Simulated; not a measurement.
# ErC, PBE: a self-consistent calculation at fixed positions

Program: an electronic-structure code (development build), plane waves with its own PAW datasets. The cell is a known structure type with other elements put in, then strained and with its atoms displaced. It was generated, and needn't be a real material.

## Input

Lengths are in Å, energies in eV and positions fractional. Keys for the starting density, mixing and convergence are left out.

```yaml
crystal:
  lattice:
    - [0.017747, 2.313141, 2.374206]
    - [2.383425, -0.074993, 2.466946]
    - [2.397391, 2.419847, -0.088959]
  atoms:
    - { symbol: Er, position: [0.022309, 0.996113, 0.957072] }
    - { symbol: C, position: [0.463176, 0.450109, 0.52094] }
kpoints:
  mp_grid: { grid: [7, 6, 6], shift: [0.0, 0.5, 0.5] }
magnetization:
  spin_polarized: false
scf:
  occupations: { method: fermi_dirac }
  lower_state_search: "off"
hamiltonian:
  pseudopotentials: { kind: paw }
  xc: pbe
basis:
  ecutwfc: 420
```

## Result

- Free energy: -12336.3292 eV per cell, -6168.1646 eV per atom (its zero depends on the PAW datasets)
- Energy extrapolated to zero smearing: -12336.1235 eV per cell
- Valence electrons: 26
- k-points at the start of the run: 126
- Spin: not polarised

Electrons near each atom are the smooth valence density's integral over a sphere (radii in Å: Er 1.40, C 1.06). The spheres may overlap, only waves up to 11 Å⁻¹ are summed, and the values aren't ionic charges.

| Atom | Electrons |
|---|---|
| Er 1 | 20.33 |
| C 2 | 3.70 |

Long-wave Fourier components of the smooth valence density, as its integral over the cell times exp(-iG·r), in electrons:

| h k l | d, Å | Re | Im |
|---|---|---|---|
| 0 0 1 | 2.868 | 11.3 | 4.08 |
| 0 1 0 | 2.846 | 11.8 | -0.38 |
| 1 1 1 | 2.734 | 11.5 | 1.21 |
| 1 0 0 | 2.706 | 11.3 | -2.40 |
| 1 1 0 | 2.460 | 14.0 | -0.42 |
| 1 0 1 | 2.399 | 13.9 | 1.74 |
| 0 1 1 | 2.381 | 13.3 | 3.82 |
| 0 1 -1 | 1.785 | 9.23 | -1.77 |
| 1 2 1 | 1.713 | 8.65 | 1.94 |
| 1 0 -1 | 1.709 | 8.20 | -3.01 |
| 1 1 2 | 1.701 | 8.11 | 3.54 |
| 1 -1 0 | 1.679 | 8.55 | -1.37 |
| 2 1 1 | 1.657 | 8.36 | 0.51 |
| 1 1 -1 | 1.508 | 5.90 | -2.81 |

This state isn't known to be the ground state.
